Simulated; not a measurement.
# Cu4O8Ga4, BLYP: a self-consistent calculation at fixed positions

Program: an electronic-structure code (development build), plane waves with its own PAW datasets. The cell matches entry 1531589 of the Crystallography Open Database, at 0.985 times its volume per atom.

## Input

Lengths are in Å, energies in eV and positions fractional. Keys for the starting density, mixing and convergence are left out.

```yaml
crystal:
  lattice:
    - [2.99631034, 0.0, 0.0]
    - [-1.49815517, 2.59487839, 0.0]
    - [0.0, 0.0, 22.77016736]
  atoms:
    - { symbol: Cu, position: [0.3333, 0.6667, 0.125], spin: 1.0 }
    - { symbol: Cu, position: [0.3333, 0.6667, 0.625], spin: 1.0 }
    - { symbol: Cu, position: [0.6666, 0.3333, 0.375], spin: 1.0 }
    - { symbol: Cu, position: [0.6666, 0.3333, 0.875], spin: 1.0 }
    - { symbol: O, position: [0.3333, 0.6667, 0.0441] }
    - { symbol: O, position: [0.3333, 0.6667, 0.5441] }
    - { symbol: O, position: [0.6666, 0.3333, 0.2941] }
    - { symbol: O, position: [0.6666, 0.3333, 0.7941] }
    - { symbol: O, position: [0.3333, 0.6667, 0.2059] }
    - { symbol: O, position: [0.3333, 0.6667, 0.7059] }
    - { symbol: O, position: [0.6667, 0.3334, 0.4559] }
    - { symbol: O, position: [0.6667, 0.3334, 0.9559] }
    - { symbol: Ga, position: [0.0, 0.0, 0.0] }
    - { symbol: Ga, position: [0.0, 0.0, 0.5] }
    - { symbol: Ga, position: [0.0, 0.0, 0.25] }
    - { symbol: Ga, position: [0.0, 0.0, 0.75] }
kpoints:
  mp_grid: { grid: [7, 7, 1], shift: [0.0, 0.0, 0.0] }
magnetization:
  spin_polarized: true
scf:
  occupations: { method: fermi_dirac }
hamiltonian:
  pseudopotentials: { kind: paw }
  xc: blyp
basis:
  ecutwfc: 420
```

## Result

- Free energy: -46264.5630 eV per cell, -2891.5352 eV per atom (its zero depends on the PAW datasets)
- Energy extrapolated to zero smearing: -46264.5623 eV per cell
- Valence electrons: 176
- k-points at the start of the run: 25
- Spin: collinear, with every site's spin moment under 0.01 μB

Electrons near each atom are the smooth valence density's integral over a sphere (radii in Å: Cu 1.40, O 0.95, Ga 1.40). The spheres may overlap, only waves up to 11 Å⁻¹ are summed, and the values aren't ionic charges.

| Atom | Electrons |
|---|---|
| Cu 1 | 18.95 |
| Cu 2 | 18.95 |
| Cu 3 | 18.95 |
| Cu 4 | 18.95 |
| O 5 | 5.78 |
| O 6 | 5.78 |
| O 7 | 5.78 |
| O 8 | 5.78 |
| O 9 | 5.78 |
| O 10 | 5.78 |
| O 11 | 5.78 |
| O 12 | 5.78 |
| Ga 13 | 12.79 |
| Ga 14 | 12.79 |
| Ga 15 | 12.79 |
| Ga 16 | 12.79 |

Long-wave Fourier components of the smooth valence density, as the integral over the cell of the density times exp(-iG·r), in electrons:

| h k l | d, Å | Re | Im |
|---|---|---|---|
| 0 0 4 | 5.692 | -4.40 | 0.00 |
| 0 0 8 | 2.846 | 71.3 | 0.00 |
| 1 0 0 | 2.595 | -9.96 | -0.01 |
| 1 -1 0 | 2.595 | -9.97 | -0.01 |
| 0 1 0 | 2.595 | -9.94 | 0.00 |
| 1 0 2 | 2.530 | -60.6 | -0.01 |
| 1 0 -2 | 2.530 | 60.6 | 0.02 |
| 1 -1 2 | 2.530 | 60.6 | 0.02 |
| 1 -1 -2 | 2.530 | -60.6 | -0.02 |
| 0 1 2 | 2.530 | 60.6 | 0.00 |
| 0 1 -2 | 2.530 | -60.6 | 0.00 |
| 1 0 4 | 2.361 | 50.4 | 0.01 |
| 1 0 -4 | 2.361 | 50.4 | 0.00 |
| 1 -1 4 | 2.361 | 50.4 | 0.01 |

This state isn't known to be the ground state.
